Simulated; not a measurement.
# MnCl, HSE06: a self-consistent calculation at fixed positions

Program: an electronic-structure code (development build), plane waves with its own PAW datasets. The cell is a known structure type with other elements put in, at an estimated volume. It was generated, and needn't be a real material.

## Input

Lengths are in Å, energies in eV and positions fractional. Keys for the starting density, mixing and convergence are left out.

```yaml
crystal:
  lattice:
    - [0.0, 2.79014368, 2.79014368]
    - [2.79014368, 0.0, 2.79014368]
    - [2.79014368, 2.79014368, 0.0]
  atoms:
    - { symbol: Mn, position: [0.0, 0.0, 0.0], spin: 4.5 }
    - { symbol: Cl, position: [0.25, 0.25, 0.25], spin: 0.0 }
kpoints:
  mp_grid: { grid: [3, 3, 3], shift: [0, 0, 0] }
magnetization:
  spin_polarized: true
scf:
  occupations: { method: fermi_dirac, width: 0.0172 }
  lower_state_search: full
hamiltonian:
  pseudopotentials: { kind: paw }
  xc: hse06
basis:
  ecutwfc: 420
```

## Result

- Free energy: -4978.8794 eV per cell, -2489.4397 eV per atom (its zero depends on the PAW datasets)
- Energy extrapolated to zero smearing: -4978.8794 eV per cell
- Valence electrons: 22
- Spin: collinear
- Total spin moment of the cell: about 4.1 μB

Electrons near each atom are the smooth valence density's integral over a sphere (radii in Å: Mn 1.40, Cl 1.28). The spheres may overlap, only waves up to 11 Å⁻¹ are summed, and the values aren't ionic charges. The spin moments are the program's own, from other spheres that don't overlap.

| Atom | Electrons | Spin moment, μB |
|---|---|---|
| Mn 1 | 14.03 | 4.09 |
| Cl 2 | 6.39 | 0.01 |

Long-wave Fourier components of the smooth valence density, as its integral over the cell times exp(-iG·r), in electrons:

| h k l | d, Å | Re | Im |
|---|---|---|---|
| 0 0 1 | 3.222 | 10.8 | -3.75 |
| 0 1 0 | 3.222 | 10.8 | -3.75 |
| 1 0 0 | 3.222 | 10.8 | -3.75 |
| 1 1 1 | 3.222 | 10.8 | 3.75 |
| 0 1 1 | 2.790 | 6.72 | 0.00 |
| 1 0 1 | 2.790 | 6.72 | 0.00 |
| 1 1 0 | 2.790 | 6.72 | 0.00 |
| 0 1 -1 | 1.973 | 8.90 | 0.00 |
| 1 0 -1 | 1.973 | 8.90 | 0.00 |
| 1 1 2 | 1.973 | 8.90 | 0.00 |
| 1 2 1 | 1.973 | 8.89 | 0.00 |
| 1 -1 0 | 1.973 | 8.89 | 0.00 |
| 2 1 1 | 1.973 | 8.89 | 0.00 |
| 0 1 2 | 1.683 | 6.27 | 0.60 |

This state isn't known to be the ground state.
